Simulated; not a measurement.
# W4Se8, PBE: a self-consistent calculation at fixed positions

Program: an electronic-structure code (development build), plane waves with its own PAW datasets. The cell is strained, with displaced atoms. It was generated, and needn't be a real material.

## Input

Lengths are in Å, energies in eV and positions fractional. Keys for the starting density, mixing and convergence are left out.

```yaml
crystal:
  lattice:
    - [5.139458, 2.905507, 0.011467]
    - [-1.661255, 2.815617, 0.049051]
    - [-0.074207, 0.180814, 12.872903]
  atoms:
    - { symbol: W, position: [0.175696, 0.502135, 0.245563] }
    - { symbol: W, position: [0.67635, 0.988368, 0.249483] }
    - { symbol: W, position: [0.337433, 0.002455, 0.747469] }
    - { symbol: W, position: [0.832852, 0.5033, 0.754176] }
    - { symbol: Se, position: [0.168021, 0.50835, 0.621788] }
    - { symbol: Se, position: [0.66764, 0.973668, 0.618858] }
    - { symbol: Se, position: [0.334959, 0.997016, 0.120606] }
    - { symbol: Se, position: [0.827469, 0.506024, 0.120301] }
    - { symbol: Se, position: [0.170107, 0.490586, 0.875753] }
    - { symbol: Se, position: [0.66221, 0.991483, 0.877377] }
    - { symbol: Se, position: [0.328778, 0.004994, 0.376078] }
    - { symbol: Se, position: [0.835547, 0.492245, 0.37485] }
kpoints:
  mp_grid: { grid: [3, 6, 2], shift: [0.0, 0.5, 0.5] }
magnetization:
  spin_polarized: false
scf:
  occupations: { method: fermi_dirac }
  lower_state_search: "off"
hamiltonian:
  pseudopotentials: { kind: paw }
  xc: pbe
basis:
  ecutwfc: 420
```

## Result

- Free energy: -85297.9393 eV per cell, -7108.1616 eV per atom (its zero depends on the PAW datasets)
- Energy extrapolated to zero smearing: -85297.9386 eV per cell
- Valence electrons: 184
- k-points at the start of the run: 18
- Spin: not polarised

Electrons near each atom are the smooth valence density's integral over a sphere (radii in Å: W 1.40, Se 1.40). The spheres may overlap, only waves up to 11 Å⁻¹ are summed, and the values aren't ionic charges.

| Atom | Electrons |
|---|---|
| W 1 | 12.59 |
| W 2 | 12.59 |
| W 3 | 12.59 |
| W 4 | 12.54 |
| Se 5 | 15.22 |
| Se 6 | 15.17 |
| Se 7 | 15.26 |
| Se 8 | 15.23 |
| Se 9 | 15.24 |
| Se 10 | 15.27 |
| Se 11 | 15.21 |
| Se 12 | 15.25 |

Long-wave Fourier components of the smooth valence density, as its integral over the cell times exp(-iG·r), in electrons:

| h k l | d, Å | Re | Im |
|---|---|---|---|
| 0 0 1 | 12.868 | 0.69 | -0.17 |
| 0 0 2 | 6.434 | -43.6 | -0.40 |
| 1 0 0 | 5.903 | -0.94 | -0.16 |
| 1 0 1 | 5.374 | -0.31 | -0.23 |
| 1 0 -1 | 5.356 | -1.18 | 0.99 |
| 1 0 2 | 4.359 | -0.58 | 1.03 |
| 1 0 -2 | 4.340 | 0.06 | -0.33 |
| 0 0 3 | 4.290 | -0.90 | 0.42 |
| 1 0 3 | 3.477 | -0.04 | -0.86 |
| 1 0 -3 | 3.463 | 0.74 | -0.17 |
| 0 1 0 | 3.268 | -0.14 | 2.89 |
| 0 0 4 | 3.217 | -59.0 | -3.43 |
| 0 1 1 | 3.190 | -1.75 | -0.98 |
| 0 1 -1 | 3.144 | 0.63 | -0.44 |

This state isn't known to be the ground state.
